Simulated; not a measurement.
# Pd4Ba2P8, PBEsol: a self-consistent calculation at fixed positions

Program: an electronic-structure code (development build), plane waves with its own PAW datasets. The cell is a known structure type with other elements put in, at an estimated volume. It was generated, and needn't be a real material.

## Input

Lengths are in Å, energies in eV and positions fractional. Keys for the starting density, mixing and convergence are left out.

```yaml
crystal:
  lattice:
    - [-3.199982, 4.353814, 0.0]
    - [3.199982, 0.0, 10.725693]
    - [3.199982, 4.353814, 0.0]
  atoms:
    - { symbol: Pd, position: [0.28814, 0.57628, 0.96186] }
    - { symbol: Pd, position: [0.96186, 0.92372, 0.28814] }
    - { symbol: Pd, position: [0.71186, 0.42372, 0.03814] }
    - { symbol: Pd, position: [0.03814, 0.07628, 0.71186] }
    - { symbol: Ba, position: [0.125, 0.25, 0.125] }
    - { symbol: Ba, position: [0.875, 0.75, 0.875] }
    - { symbol: P, position: [0.11932, 0.59446, 0.39906] }
    - { symbol: P, position: [0.47514, 0.59446, 0.50648] }
    - { symbol: P, position: [0.50648, 0.90554, 0.47514] }
    - { symbol: P, position: [0.39906, 0.90554, 0.11932] }
    - { symbol: P, position: [0.88068, 0.40554, 0.60094] }
    - { symbol: P, position: [0.52486, 0.40554, 0.49352] }
    - { symbol: P, position: [0.49352, 0.09446, 0.52486] }
    - { symbol: P, position: [0.60094, 0.09446, 0.88068] }
kpoints:
  mp_grid: { grid: [4, 2, 4], shift: [0.5, 0.0, 0.5] }
magnetization:
  spin_polarized: false
scf:
  occupations: { method: gaussian, width: 0.0845 }
  lower_state_search: "off"
hamiltonian:
  pseudopotentials: { kind: paw }
  xc: pbesol
basis:
  ecutwfc: 420
```

## Result

- Free energy: -45277.2605 eV per cell, -3234.0900 eV per atom (its zero depends on the PAW datasets)
- Energy extrapolated to zero smearing: -45277.2482 eV per cell
- Valence electrons: 132
- k-points at the start of the run: 12
- Spin: not polarised

Electrons near each atom are the smooth valence density's integral over a sphere (radii in Å: Pd 1.40, Ba 1.40, P 1.39). The spheres may overlap, only waves up to 11 Å⁻¹ are summed, and the values aren't ionic charges.

| Atom | Electrons |
|---|---|
| Pd 1 | 17.37 |
| Pd 2 | 17.37 |
| Pd 3 | 17.37 |
| Pd 4 | 17.37 |
| Ba 5 | 7.35 |
| Ba 6 | 7.35 |
| P 7 | 4.82 |
| P 8 | 4.82 |
| P 9 | 4.82 |
| P 10 | 4.82 |
| P 11 | 4.82 |
| P 12 | 4.82 |
| P 13 | 4.82 |
| P 14 | 4.82 |

Long-wave Fourier components of the smooth valence density, as its integral over the cell times exp(-iG·r), in electrons:

| h k l | d, Å | Re | Im |
|---|---|---|---|
| 0 2 0 | 5.363 | 33.0 | 0.00 |
| 0 0 1 | 5.014 | 17.3 | 0.00 |
| 0 1 1 | 5.014 | -17.3 | 0.00 |
| 1 0 0 | 5.014 | 17.3 | 0.00 |
| 1 -1 0 | 5.014 | 17.3 | 0.00 |
| 0 1 -1 | 4.183 | -29.6 | 0.00 |
| 0 2 1 | 4.183 | 29.6 | 0.00 |
| 1 1 0 | 4.183 | 29.6 | 0.00 |
| 1 -2 0 | 4.183 | 29.6 | 0.00 |
| 1 1 1 | 4.034 | 14.1 | 0.00 |
| 1 -1 1 | 4.034 | -14.1 | 0.00 |
| 0 2 -1 | 3.298 | -24.1 | 0.00 |
| 1 2 0 | 3.298 | -24.1 | 0.00 |
| 1 -3 0 | 3.298 | -24.1 | 0.00 |

This state isn't known to be the ground state.
